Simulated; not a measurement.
# Mn2Bi2, PBE: a self-consistent calculation at fixed positions

Program: an electronic-structure code (development build), plane waves with its own PAW datasets. The cell is strained, with displaced atoms. It was generated, and needn't be a real material.

## Input

Lengths are in Å, energies in eV and positions fractional. Keys for the starting density, mixing and convergence are left out.

```yaml
crystal:
  lattice:
    - [4.314846, -0.037728, 0.007859]
    - [-2.190096, 3.687359, 0.024749]
    - [0.011186, 0.047132, 6.125699]
  atoms:
    - { symbol: Mn, position: [0.016454, 0.986407, 0.999371], spin: 4.5, spin_axis: [1.0, 0.0, 0.0] }
    - { symbol: Mn, position: [0.03766, 0.00224, 0.492195], spin: 4.5, spin_axis: [1.0, 0.0, 0.0] }
    - { symbol: Bi, position: [0.326667, 0.632841, 0.248772] }
    - { symbol: Bi, position: [0.671712, 0.346541, 0.758466] }
kpoints:
  mp_grid: { grid: [5, 5, 3], shift: [0.5, 0.0, 0.0] }
magnetization:
  noncollinear: true
  spin_orbit: false
  spin_spiral: { q: [0.0, 0.0, 0.0] }
scf:
  occupations: { method: fermi_dirac }
hamiltonian:
  pseudopotentials: { kind: paw }
  xc: pbe
basis:
  ecutwfc: 420
```

## Result

- Free energy: -32589.7168 eV per cell, -8147.4292 eV per atom (its zero depends on the PAW datasets)
- Energy extrapolated to zero smearing: -32589.6762 eV per cell
- Valence electrons: 60
- k-points at the start of the run: 38
- Spin: spinor wavefunctions

Electrons near each atom are the smooth valence density's integral over a sphere (radii in Å: Mn 1.40, Bi 1.40). The spheres may overlap, only waves up to 11 Å⁻¹ are summed, and the values aren't ionic charges. The spin moments are the program's own, under a smooth weight round each atom that overlaps its neighbours', so an atom can show some of a neighbour's spin and they needn't add up to the total. Each is in the spiral's frame at its atom.

| Atom | Electrons | Spin moment (x, y, z), μB |
|---|---|---|
| Mn 1 | 14.11 | 3.37, 0.00, 0.00 |
| Mn 2 | 14.07 | 3.42, 0.00, 0.00 |
| Bi 3 | 12.93 | -0.07, 0.00, 0.00 |
| Bi 4 | 12.91 | -0.07, 0.00, 0.00 |

Long-wave Fourier components of the smooth valence density, as the integral over the cell of the density times exp(-iG·r), in electrons:

| h k l | d, Å | Re | Im |
|---|---|---|---|
| 0 0 1 | 6.125 | 0.79 | -0.63 |
| 1 -1 0 | 3.748 | 15.0 | -4.29 |
| 1 0 0 | 3.690 | 13.7 | -3.96 |
| 0 1 0 | 3.668 | 11.2 | 0.05 |
| 1 -1 -1 | 3.204 | -15.5 | 1.41 |
| 1 -1 1 | 3.190 | 15.1 | -1.38 |
| 1 0 1 | 3.177 | -14.9 | 1.21 |
| 0 1 1 | 3.168 | 12.7 | 1.12 |
| 1 0 -1 | 3.146 | 14.8 | 2.27 |
| 0 1 -1 | 3.125 | -13.1 | 0.40 |
| 0 0 2 | 3.063 | 4.71 | 1.85 |
| 1 -1 -2 | 2.377 | 20.9 | -4.56 |
| 1 0 2 | 2.370 | 22.1 | -2.23 |
| 0 1 2 | 2.369 | 25.1 | 1.69 |

This state isn't known to be the ground state.
